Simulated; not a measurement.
# Lu6Sb2Tl, HSE06: a self-consistent calculation at fixed positions

Program: an electronic-structure code (development build), plane waves with its own PAW datasets. The cell is a known structure type with other elements put in, then strained and with its atoms displaced. It was generated, and needn't be a real material.

## Input

Lengths are in Å, energies in eV and positions fractional. Keys for the starting density, mixing and convergence are left out.

```yaml
crystal:
  lattice:
    - [8.203356, 0.071401, 0.174921]
    - [-4.039843, 7.264498, -0.155558]
    - [0.090102, -0.040504, 4.326186]
  atoms:
    - { symbol: Lu, position: [0.606832, 0.027291, 0.500174] }
    - { symbol: Lu, position: [0.403718, 0.340623, 0.46839] }
    - { symbol: Lu, position: [0.006855, 0.613325, 0.55374] }
    - { symbol: Sb, position: [0.348396, 0.634319, 0.002794] }
    - { symbol: Sb, position: [0.633728, 0.308759, 0.990654] }
    - { symbol: Lu, position: [0.294196, 0.032076, 0.062224] }
    - { symbol: Lu, position: [0.748664, 0.731917, 0.047281] }
    - { symbol: Lu, position: [0.937181, 0.204546, 0.996743] }
    - { symbol: Tl, position: [0.972559, 0.948073, 0.472783] }
kpoints:
  mp_grid: { grid: [2, 2, 3], shift: [0, 0, 0] }
magnetization:
  spin_polarized: false
scf:
  occupations: { method: fermi_dirac, width: 0.091 }
hamiltonian:
  pseudopotentials: { kind: paw }
  xc: hse06
basis:
  ecutwfc: 420
```

## Result

The hybrid ran on the mesh above. Its free energy and density were then corrected to a 3×3×4 mesh, by adding the change that a PBE run showed between the two meshes.

- Free energy: -112820.1859 eV per cell, -12535.5762 eV per atom (its zero depends on the PAW datasets)
- Valence electrons: 193
- k-points at the start of the run: 8
- Spin: not polarised

Electrons near each atom are the smooth valence density's integral over a sphere (radii in Å: Lu 1.40, Sb 1.40, Tl 1.40). The spheres may overlap, only waves up to 11 Å⁻¹ are summed, and the values aren't ionic charges.

| Atom | Electrons |
|---|---|
| Lu 1 | 22.80 |
| Lu 2 | 22.83 |
| Lu 3 | 22.65 |
| Sb 4 | 13.09 |
| Sb 5 | 13.44 |
| Lu 6 | 22.98 |
| Lu 7 | 22.89 |
| Lu 8 | 22.77 |
| Tl 9 | 11.65 |

Long-wave Fourier components of the smooth valence density, as its integral over the cell times exp(-iG·r), in electrons:

| h k l | d, Å | Re | Im |
|---|---|---|---|
| 0 1 0 | 7.298 | 16.5 | -10.9 |
| 1 0 0 | 7.202 | -4.72 | 11.0 |
| 1 -1 0 | 7.093 | 3.91 | -15.2 |
| 0 0 1 | 4.323 | 12.6 | -11.7 |
| 1 1 0 | 4.217 | -15.5 | 22.6 |
| 1 -2 0 | 4.152 | -11.1 | -1.01 |
| 2 -1 0 | 4.098 | -24.2 | 8.90 |
| 1 -1 1 | 3.769 | 7.81 | -4.31 |
| 1 0 1 | 3.752 | -0.09 | 16.1 |
| 0 1 -1 | 3.751 | 8.58 | 9.71 |
| 0 1 1 | 3.688 | 5.28 | -11.5 |
| 1 0 -1 | 3.662 | 7.60 | -4.02 |
| 0 2 0 | 3.649 | -6.51 | -28.2 |
| 1 -1 -1 | 3.618 | 18.3 | 25.8 |

This state isn't known to be the ground state.
